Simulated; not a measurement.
# TeO2La2, r2SCAN: a self-consistent calculation at fixed positions

Program: an electronic-structure code (development build), plane waves with its own PAW datasets. The cell is a known structure type with other elements put in, at an estimated volume, with no exact symmetry. It was generated, and needn't be a real material.

## Input

Lengths are in Å, energies in eV and positions fractional. Keys for the starting density, mixing and convergence are left out.

```yaml
crystal:
  lattice:
    - [-0.06661949, 4.18421041, -0.10092634]
    - [4.17756034, -0.06661949, 0.01714295]
    - [2.02824561, 2.21907968, -6.72249879]
  atoms:
    - { symbol: Te, position: [0.982013, 0.973808, 0.001031] }
    - { symbol: O, position: [0.286805, 0.766065, 0.49105] }
    - { symbol: O, position: [0.731689, 0.244769, 0.532469] }
    - { symbol: La, position: [0.352446, 0.376437, 0.298018] }
    - { symbol: La, position: [0.698637, 0.658734, 0.66579] }
kpoints:
  mp_grid: { grid: [5, 5, 3], shift: [0.5, 0.0, 0.5] }
magnetization:
  spin_polarized: false
scf:
  occupations: { method: fermi_dirac }
  lower_state_search: "off"
hamiltonian:
  pseudopotentials: { kind: paw }
  xc: r2scan
basis:
  ecutwfc: 500
```

## Result

- Free energy: -20672.0337 eV per cell, -4134.4067 eV per atom (its zero depends on the PAW datasets)
- Energy extrapolated to zero smearing: -20672.0337 eV per cell
- Valence electrons: 50
- k-points at the start of the run: 38
- Spin: not polarised

Electrons near each atom are the smooth valence density's integral over a sphere (radii in Å: Te 1.40, O 0.95, La 1.40). The spheres may overlap, only waves up to 11 Å⁻¹ are summed, and the values aren't ionic charges.

| Atom | Electrons |
|---|---|
| Te 1 | 14.20 |
| O 2 | 5.71 |
| O 3 | 5.72 |
| La 4 | 8.11 |
| La 5 | 8.30 |

Long-wave Fourier components of the smooth valence density, as the integral over the cell of the density times exp(-iG·r), in electrons:

| h k l | d, Å | Re | Im |
|---|---|---|---|
| 0 0 1 | 6.675 | -4.10 | 0.01 |
| 1 0 1 | 4.044 | 4.78 | 1.52 |
| 0 1 0 | 3.994 | 4.90 | 2.78 |
| 0 1 1 | 3.978 | 6.92 | 1.72 |
| 1 0 0 | 3.935 | 4.42 | 2.34 |
| 0 0 2 | 3.337 | 13.5 | -3.05 |
| 1 0 2 | 3.122 | 18.9 | 1.33 |
| 0 1 -1 | 3.056 | 15.4 | -0.18 |
| 0 1 2 | 3.034 | 15.8 | 2.70 |
| 1 -1 0 | 3.002 | 8.09 | -0.66 |
| 1 0 -1 | 2.976 | 19.7 | -0.96 |
| 1 1 1 | 2.908 | 7.46 | 2.73 |
| 1 -1 1 | 2.779 | 15.9 | -1.42 |
| 1 -1 -1 | 2.698 | 12.9 | 0.63 |

This state isn't known to be the ground state.
